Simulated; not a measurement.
# N2Ag2O6, r2SCAN: a self-consistent calculation at fixed positions

Program: an electronic-structure code (development build), plane waves with its own PAW datasets. The cell is strained, with displaced atoms. It was generated, and needn't be a real material.

## Input

Lengths are in Å, energies in eV and positions fractional. Keys for the starting density, mixing and convergence are left out.

```yaml
crystal:
  lattice:
    - [2.605489, 4.290545, -0.031716]
    - [-2.483574, 4.220157, 0.071828]
    - [-2.635114, 1.408057, 5.531452]
  atoms:
    - { symbol: "N", position: [0.219911, 0.549451, 0.675127] }
    - { symbol: "N", position: [0.726041, 0.545967, 0.179341] }
    - { symbol: Ag, position: [0.99471, 0.008022, 0.004244] }
    - { symbol: Ag, position: [0.504097, 0.997293, 0.503581] }
    - { symbol: O, position: [0.498866, 0.477724, 0.67261] }
    - { symbol: O, position: [0.031182, 0.82357, 0.667832] }
    - { symbol: O, position: [0.145213, 0.363701, 0.659342] }
    - { symbol: O, position: [0.528017, 0.483476, 0.163254] }
    - { symbol: O, position: [0.644847, 0.833858, 0.152906] }
    - { symbol: O, position: [0.992063, 0.369529, 0.165065] }
kpoints:
  mp_grid: { grid: [4, 5, 4], shift: [0.5, 0.0, 0.5] }
magnetization:
  spin_polarized: false
scf:
  occupations: { method: fermi_dirac, width: 0.0281 }
  lower_state_search: "off"
hamiltonian:
  pseudopotentials: { kind: paw }
  xc: r2scan
basis:
  ecutwfc: 500
```

## Result

- Free energy: -19375.4584 eV per cell, -1937.5458 eV per atom (its zero depends on the PAW datasets)
- Energy extrapolated to zero smearing: -19375.4584 eV per cell
- Valence electrons: 84
- k-points at the start of the run: 40
- Spin: not polarised

Electrons near each atom are the smooth valence density's integral over a sphere (radii in Å: N 1.02, Ag 1.40, O 0.95). The spheres may overlap, only waves up to 11 Å⁻¹ are summed, and the values aren't ionic charges.

| Atom | Electrons |
|---|---|
| N 1 | 7.20 |
| N 2 | 7.32 |
| Ag 3 | 17.87 |
| Ag 4 | 17.87 |
| O 5 | 5.98 |
| O 6 | 6.13 |
| O 7 | 6.20 |
| O 8 | 6.18 |
| O 9 | 6.15 |
| O 10 | 6.07 |

Long-wave Fourier components of the smooth valence density, as its integral over the cell times exp(-iG·r), in electrons:

| h k l | d, Å | Re | Im |
|---|---|---|---|
| 0 0 1 | 5.469 | 0.46 | 0.21 |
| 1 0 0 | 4.236 | 0.07 | 1.05 |
| 0 1 1 | 4.211 | -0.07 | -0.65 |
| 1 1 0 | 4.108 | -0.24 | 0.00 |
| 1 0 -1 | 3.941 | 10.9 | 3.46 |
| 1 1 1 | 3.792 | 11.2 | -2.78 |
| 0 1 0 | 3.755 | 10.7 | 1.66 |
| 0 1 2 | 3.032 | 35.9 | 10.9 |
| 1 0 1 | 2.962 | 34.1 | 11.9 |
| 1 1 -1 | 2.938 | 34.5 | -11.9 |
| 0 0 2 | 2.735 | 8.80 | -27.5 |
| 1 0 -2 | 2.674 | -0.25 | 0.99 |
| 1 1 2 | 2.611 | -0.95 | 0.40 |
| 0 1 -1 | 2.562 | 0.28 | -0.33 |

This state isn't known to be the ground state.
